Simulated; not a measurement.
# Si3Mg3Nd3, r2SCAN: a self-consistent calculation at fixed positions

Program: an electronic-structure code (development build), plane waves with its own PAW datasets. The cell is a known structure type with other elements put in, then strained and with its atoms displaced. It was generated, and needn't be a real material.

## Input

Lengths are in Å, energies in eV and positions fractional. Keys for the starting density, mixing and convergence are left out.

```yaml
crystal:
  lattice:
    - [3.707112, 6.406014, -0.000287]
    - [-3.72636, 6.417127, -0.011249]
    - [0.006642, -0.004035, 4.466841]
  atoms:
    - { symbol: Si, position: [0.6853, 0.667607, 0.488109] }
    - { symbol: Si, position: [0.335777, 0.339544, 0.50528] }
    - { symbol: Mg, position: [0.781738, 0.264145, 0.498485] }
    - { symbol: Mg, position: [0.276099, 0.977307, 0.522629] }
    - { symbol: Mg, position: [0.030202, 0.716744, 0.492682] }
    - { symbol: Si, position: [0.997706, 0.037328, 0.972162] }
    - { symbol: Nd, position: [0.424898, 0.592651, 0.998077] }
    - { symbol: Nd, position: [0.576301, 0.999601, 0.991522] }
    - { symbol: Nd, position: [0.00243, 0.424272, 0.970678] }
kpoints:
  mp_grid: { grid: [3, 3, 4], shift: [0.0, 0.5, 0.0] }
magnetization:
  spin_polarized: false
scf:
  occupations: { method: gaussian, width: 0.136 }
  lower_state_search: standard
hamiltonian:
  pseudopotentials: { kind: paw }
  xc: r2scan
basis:
  ecutwfc: 500
```

## Result

- Free energy: -29727.2111 eV per cell, -3303.0235 eV per atom (its zero depends on the PAW datasets)
- Energy extrapolated to zero smearing: -29726.9837 eV per cell
- Valence electrons: 84
- k-points at the start of the run: 19
- Spin: not polarised

Electrons near each atom are the smooth valence density's integral over a sphere (radii in Å: Si 1.40, Mg 1.40, Nd 1.40). The spheres may overlap, only waves up to 11 Å⁻¹ are summed, and the values aren't ionic charges.

| Atom | Electrons |
|---|---|
| Si 1 | 3.33 |
| Si 2 | 3.26 |
| Mg 3 | 8.98 |
| Mg 4 | 8.99 |
| Mg 5 | 8.99 |
| Si 6 | 3.19 |
| Nd 7 | 11.52 |
| Nd 8 | 11.51 |
| Nd 9 | 11.58 |

Long-wave Fourier components of the smooth valence density, as its integral over the cell times exp(-iG·r), in electrons:

| h k l | d, Å | Re | Im |
|---|---|---|---|
| 0 1 0 | 6.439 | -2.35 | 1.55 |
| 1 0 0 | 6.423 | 0.48 | -1.67 |
| 1 1 0 | 6.412 | -1.12 | -4.10 |
| 0 0 1 | 4.467 | 1.28 | 3.48 |
| 1 -1 0 | 3.717 | -18.1 | 1.61 |
| 1 2 0 | 3.710 | -12.9 | -2.18 |
| 2 1 0 | 3.701 | -7.51 | 1.68 |
| 0 1 -1 | 3.676 | -8.50 | -1.10 |
| 1 0 1 | 3.670 | -9.78 | 2.11 |
| 1 1 -1 | 3.668 | -11.6 | 2.19 |
| 0 1 1 | 3.664 | -6.49 | -0.04 |
| 1 0 -1 | 3.664 | -12.0 | 0.47 |
| 1 1 1 | 3.662 | -7.98 | -0.51 |
| 0 2 0 | 3.220 | 6.99 | -0.89 |

This state isn't known to be the ground state.
